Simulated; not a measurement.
# Os4Te8, a composed functional: a self-consistent calculation at fixed positions

Program: an electronic-structure code (development build), plane waves with its own PAW datasets. The cell is a known structure type with other elements put in, then strained and with its atoms displaced. It was generated, and needn't be a real material.

## Input

Lengths are in Å, energies in eV and positions fractional. Keys for the starting density, mixing and convergence are left out.

```yaml
crystal:
  lattice:
    - [6.332425, 0.007415, -0.024552]
    - [0.007415, 6.419375, -0.003009]
    - [-0.024552, -0.003009, 6.413072]
  atoms:
    - { symbol: Os, position: [0.987287, 0.000306, 0.027185] }
    - { symbol: Os, position: [0.494567, 0.015276, 0.455758] }
    - { symbol: Os, position: [0.504141, 0.511645, 0.995174] }
    - { symbol: Os, position: [0.019603, 0.489759, 0.530726] }
    - { symbol: Te, position: [0.40226, 0.395565, 0.326431] }
    - { symbol: Te, position: [0.059233, 0.656287, 0.858528] }
    - { symbol: Te, position: [0.890943, 0.105012, 0.600637] }
    - { symbol: Te, position: [0.58132, 0.863017, 0.16016] }
    - { symbol: Te, position: [0.650256, 0.58425, 0.608852] }
    - { symbol: Te, position: [0.823881, 0.39721, 0.154124] }
    - { symbol: Te, position: [0.101674, 0.847496, 0.352631] }
    - { symbol: Te, position: [0.319909, 0.0627, 0.870188] }
kpoints:
  mp_grid: { grid: [3, 3, 3], shift: [0.0, 0.5, 0.0] }
magnetization:
  spin_polarized: false
scf:
  occupations: { method: fermi_dirac }
  lower_state_search: "off"
hamiltonian:
  pseudopotentials: { kind: paw }
  xc:
    exchange: { pbe: { weight: 1.0, kappa: 0.742, mu: 0.2319 } }
    correlation: pbe
basis:
  ecutwfc: 420
```

## Result

- Free energy: -101508.2849 eV per cell, -8459.0237 eV per atom (its zero depends on the PAW datasets)
- Energy extrapolated to zero smearing: -101508.2291 eV per cell
- Valence electrons: 192
- k-points at the start of the run: 14
- Spin: not polarised

Electrons near each atom are the smooth valence density's integral over a sphere (radii in Å: Os 1.40, Te 1.40). The spheres may overlap, only waves up to 11 Å⁻¹ are summed, and the values aren't ionic charges.

| Atom | Electrons |
|---|---|
| Os 1 | 15.25 |
| Os 2 | 15.17 |
| Os 3 | 15.25 |
| Os 4 | 15.24 |
| Te 5 | 14.48 |
| Te 6 | 14.43 |
| Te 7 | 14.26 |
| Te 8 | 14.66 |
| Te 9 | 14.34 |
| Te 10 | 14.37 |
| Te 11 | 14.41 |
| Te 12 | 14.32 |

Long-wave Fourier components of the smooth valence density, as its integral over the cell times exp(-iG·r), in electrons:

| h k l | d, Å | Re | Im |
|---|---|---|---|
| 0 1 0 | 6.419 | -0.91 | 8.46 |
| 0 0 1 | 6.413 | -2.46 | -11.8 |
| 1 0 0 | 6.332 | 3.34 | 4.59 |
| 0 1 -1 | 4.539 | 3.99 | 7.50 |
| 0 1 1 | 4.535 | 1.93 | 3.45 |
| 1 0 -1 | 4.523 | -5.73 | -19.0 |
| 1 1 0 | 4.513 | 7.54 | -7.62 |
| 1 -1 0 | 4.503 | 2.11 | -16.1 |
| 1 0 1 | 4.489 | 0.32 | 10.8 |
| 1 1 -1 | 3.702 | 10.1 | -1.27 |
| 1 -1 -1 | 3.693 | 10.9 | -6.40 |
| 1 1 1 | 3.680 | 18.0 | -11.9 |
| 1 -1 1 | 3.677 | 19.8 | -5.85 |
| 0 2 0 | 3.210 | 49.7 | 1.70 |

This state isn't known to be the ground state.
